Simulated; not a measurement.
# Sn, a composed functional: a self-consistent calculation at fixed positions

Program: an electronic-structure code (development build), plane waves with its own PAW datasets. The system is an isolated atom, molecule or cluster in a periodic box.

## Input

Lengths are in Å, energies in eV and positions fractional. Keys for the starting density, mixing and convergence are left out.

```yaml
crystal:
  lattice:
    - [8.309915, 0.0, 0.0]
    - [0.0, 8.503843, 0.0]
    - [0.0, 0.0, 11.74867]
  atoms:
    - { symbol: Sn, position: [0.356341, 0.682193, 0.17928] }
kpoints:
  mp_grid: { grid: [1, 1, 1], shift: [0.0, 0.0, 0.0] }
magnetization:
  spin_polarized: false
scf:
  occupations: { method: fermi_dirac }
  lower_state_search: "off"
hamiltonian:
  pseudopotentials: { kind: paw }
  xc: { exchange: r2scan, correlation: pbesol }
basis:
  ecutwfc: 500
```

## Result

- Free energy: -6043.5107 eV per cell, -6043.5107 eV per atom (its zero depends on the PAW datasets)
- Energy extrapolated to zero smearing: -6043.3225 eV per cell
- Valence electrons: 14
- k-points at the start of the run: 1
- Spin: not polarised

Electrons near each atom are the smooth valence density's integral over a sphere (radii in Å: Sn 1.40). The spheres may overlap, only waves up to 11 Å⁻¹ are summed, and the values aren't ionic charges.

| Atom | Electrons |
|---|---|
| Sn 1 | 11.94 |

Long-wave Fourier components of the smooth valence density, as its integral over the cell times exp(-iG·r), in electrons:

| h k l | d, Å | Re | Im |
|---|---|---|---|
| 0 0 1 | 11.749 | 5.73 | -12.0 |
| 0 1 0 | 8.504 | -5.30 | 11.7 |
| 1 0 0 | 8.310 | -7.94 | -10.1 |
| 0 1 1 | 6.889 | 7.90 | 9.37 |
| 0 1 -1 | 6.889 | -12.3 | 0.22 |
| 1 0 1 | 6.784 | -11.9 | 2.72 |
| 1 0 -1 | 6.784 | 5.42 | -11.0 |
| 1 1 0 | 5.943 | 11.5 | -2.84 |
| 1 -1 0 | 5.943 | -5.42 | 10.5 |
| 0 0 2 | 5.874 | -7.35 | -9.05 |
| 1 1 1 | 5.303 | 2.28 | -11.1 |
| 1 1 -1 | 5.303 | 7.19 | 8.78 |
| 1 -1 1 | 5.303 | 6.87 | 9.04 |
| 1 -1 -1 | 5.303 | -11.3 | -0.37 |

This state isn't known to be the ground state.
